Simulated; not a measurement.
# Ru2I6Sr2, HSE06: a self-consistent calculation at fixed positions

Program: an electronic-structure code (development build), plane waves with its own PAW datasets. The cell is a known structure type with other elements put in, at an estimated volume. It was generated, and needn't be a real material.

## Input

Lengths are in Å, energies in eV and positions fractional. Keys for the starting density, mixing and convergence are left out.

```yaml
crystal:
  lattice:
    - [0.0, 8.004256, 0.0]
    - [8.004256, 0.0, 0.0]
    - [4.002128, 4.002128, -5.841832]
  atoms:
    - { symbol: Ru, position: [0.0, 0.0, 0.0] }
    - { symbol: Ru, position: [0.5, 0.5, 0.0] }
    - { symbol: I, position: [0.2258, 0.2258, 0.0] }
    - { symbol: I, position: [0.2258, 0.7742, 0.0] }
    - { symbol: I, position: [0.7742, 0.7742, 0.0] }
    - { symbol: I, position: [0.7742, 0.2258, 0.0] }
    - { symbol: I, position: [0.7139, 0.7139, 0.5722] }
    - { symbol: I, position: [0.2861, 0.2861, 0.4278] }
    - { symbol: Sr, position: [0.75, 0.25, 0.5] }
    - { symbol: Sr, position: [0.25, 0.75, 0.5] }
kpoints:
  mp_grid: { grid: [2, 2, 2], shift: [0, 0, 0] }
magnetization:
  spin_polarized: false
scf:
  occupations: { method: fermi_dirac }
hamiltonian:
  pseudopotentials: { kind: paw }
  xc: hse06
basis:
  ecutwfc: 420
```

## Result

The hybrid ran on the mesh above. Its free energy and density were then corrected to a 3×3×3 mesh, by adding the change that a PBE run showed between the two meshes.

- Free energy: -63962.9954 eV per cell, -6396.2995 eV per atom (its zero depends on the PAW datasets)
- Valence electrons: 154
- k-points at the start of the run: 4
- Spin: not polarised

Electrons near each atom are the smooth valence density's integral over a sphere (radii in Å: Ru 1.40, I 1.40, Sr 1.40). The spheres may overlap, only waves up to 11 Å⁻¹ are summed, and the values aren't ionic charges.

| Atom | Electrons |
|---|---|
| Ru 1 | 15.29 |
| Ru 2 | 15.06 |
| I 3 | 15.16 |
| I 4 | 15.16 |
| I 5 | 15.16 |
| I 6 | 15.16 |
| I 7 | 15.18 |
| I 8 | 15.18 |
| Sr 9 | 7.81 |
| Sr 10 | 7.81 |

Long-wave Fourier components of the smooth valence density, as its integral over the cell times exp(-iG·r), in electrons:

| h k l | d, Å | Re | Im |
|---|---|---|---|
| 0 1 0 | 6.603 | 2.36 | 0.00 |
| 0 1 1 | 6.603 | 2.36 | 0.00 |
| 1 0 0 | 6.603 | 2.36 | 0.00 |
| 1 0 1 | 6.603 | 2.36 | 0.00 |
| 0 0 1 | 5.842 | 45.1 | 0.00 |
| 1 1 1 | 5.660 | 43.2 | 0.00 |
| 1 -1 0 | 5.660 | 43.2 | 0.00 |
| 1 1 0 | 4.065 | 14.4 | 0.00 |
| 1 1 2 | 4.065 | 14.4 | 0.00 |
| 1 -1 1 | 4.065 | 14.4 | 0.00 |
| 1 -1 -1 | 4.065 | 14.4 | 0.00 |
| 0 2 1 | 4.002 | 13.0 | 0.00 |
| 2 0 1 | 4.002 | 13.0 | 0.00 |
| 0 1 2 | 3.502 | 21.3 | 0.00 |

This state isn't known to be the ground state.
